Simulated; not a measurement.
# Tb2Ru2As2O2, PBE +U: a self-consistent calculation at fixed positions

Program: an electronic-structure code (development build), plane waves with its own PAW datasets. The cell is strained, with displaced atoms. It was generated, and needn't be a real material.

## Input

Lengths are in Å, energies in eV and positions fractional. Keys for the starting density, mixing and convergence are left out.

```yaml
crystal:
  lattice:
    - [3.950515, 0.030191, -0.105374]
    - [0.030191, 3.923815, -0.012536]
    - [-0.211277, -0.025134, 7.809526]
  atoms:
    - { symbol: Tb, position: [0.255803, 0.270409, 0.122131] }
    - { symbol: Tb, position: [0.746303, 0.773522, 0.859323] }
    - { symbol: Ru, position: [0.71826, 0.232424, 0.490042] }
    - { symbol: Ru, position: [0.268357, 0.758746, 0.493521] }
    - { symbol: As, position: [0.275401, 0.272476, 0.654989] }
    - { symbol: As, position: [0.755836, 0.764758, 0.354616] }
    - { symbol: O, position: [0.70576, 0.216835, 0.016952] }
    - { symbol: O, position: [0.254918, 0.748458, 0.008529] }
kpoints:
  mp_grid: { grid: [5, 5, 3], shift: [0.5, 0.0, 0.0] }
magnetization:
  spin_polarized: true
scf:
  occupations: { method: fermi_dirac }
hamiltonian:
  pseudopotentials: { kind: paw }
  xc: pbe
  hubbard:
    projectors: all-electron-ortho-atomic
    sites:
      - { species: Ru, l: d, u_eff: 3.27 }
      - { species: Tb, l: f, u_eff: 5.08 }
      - { species: O, l: p, u_eff: 5.9 }
basis:
  ecutwfc: 420
```

## Result

- Free energy: -42487.2003 eV per cell, -5310.9000 eV per atom (its zero depends on the PAW datasets)
- Energy extrapolated to zero smearing: -42487.1742 eV per cell
- Valence electrons: 112
- k-points at the start of the run: 38
- Spin: collinear
- Total spin moment of the cell: about 0.0 μB

Electrons near each atom are the smooth valence density's integral over a sphere (radii in Å: Tb 1.40, Ru 1.40, As 1.40, O 0.95). The spheres may overlap, only waves up to 11 Å⁻¹ are summed, and the values aren't ionic charges. The spin moments are the program's own, from other spheres that don't overlap.

| Atom | Electrons | Spin moment, μB |
|---|---|---|
| Tb 1 | 17.10 | -5.77 |
| Tb 2 | 16.78 | 5.84 |
| Ru 3 | 16.03 | 0.00 |
| Ru 4 | 15.96 | 0.00 |
| As 5 | 14.85 | -0.01 |
| As 6 | 15.23 | 0.00 |
| O 7 | 5.91 | -0.01 |
| O 8 | 5.89 | -0.01 |

Long-wave Fourier components of the smooth valence density, as its integral over the cell times exp(-iG·r), in electrons:

| h k l | d, Å | Re | Im |
|---|---|---|---|
| 0 0 1 | 7.801 | -11.0 | -0.62 |
| 1 0 0 | 3.946 | -7.63 | -0.28 |
| 0 1 0 | 3.923 | 2.71 | 0.14 |
| 0 0 2 | 3.901 | 24.3 | 0.87 |
| 1 0 -1 | 3.600 | 2.83 | -0.47 |
| 0 1 -1 | 3.513 | 0.80 | -1.95 |
| 0 1 1 | 3.497 | -1.97 | -1.34 |
| 1 0 1 | 3.447 | 1.60 | -3.13 |
| 1 0 -2 | 2.852 | 36.4 | -3.73 |
| 1 1 0 | 2.803 | -14.2 | 10.5 |
| 0 1 -2 | 2.774 | 41.4 | -6.14 |
| 1 -1 0 | 2.761 | 13.6 | 2.81 |
| 0 1 2 | 2.758 | -36.7 | 3.84 |
| 1 0 2 | 2.703 | -42.0 | 0.01 |

This state isn't known to be the ground state. An open f shell has many self-consistent states, and a run often ends in a higher one.
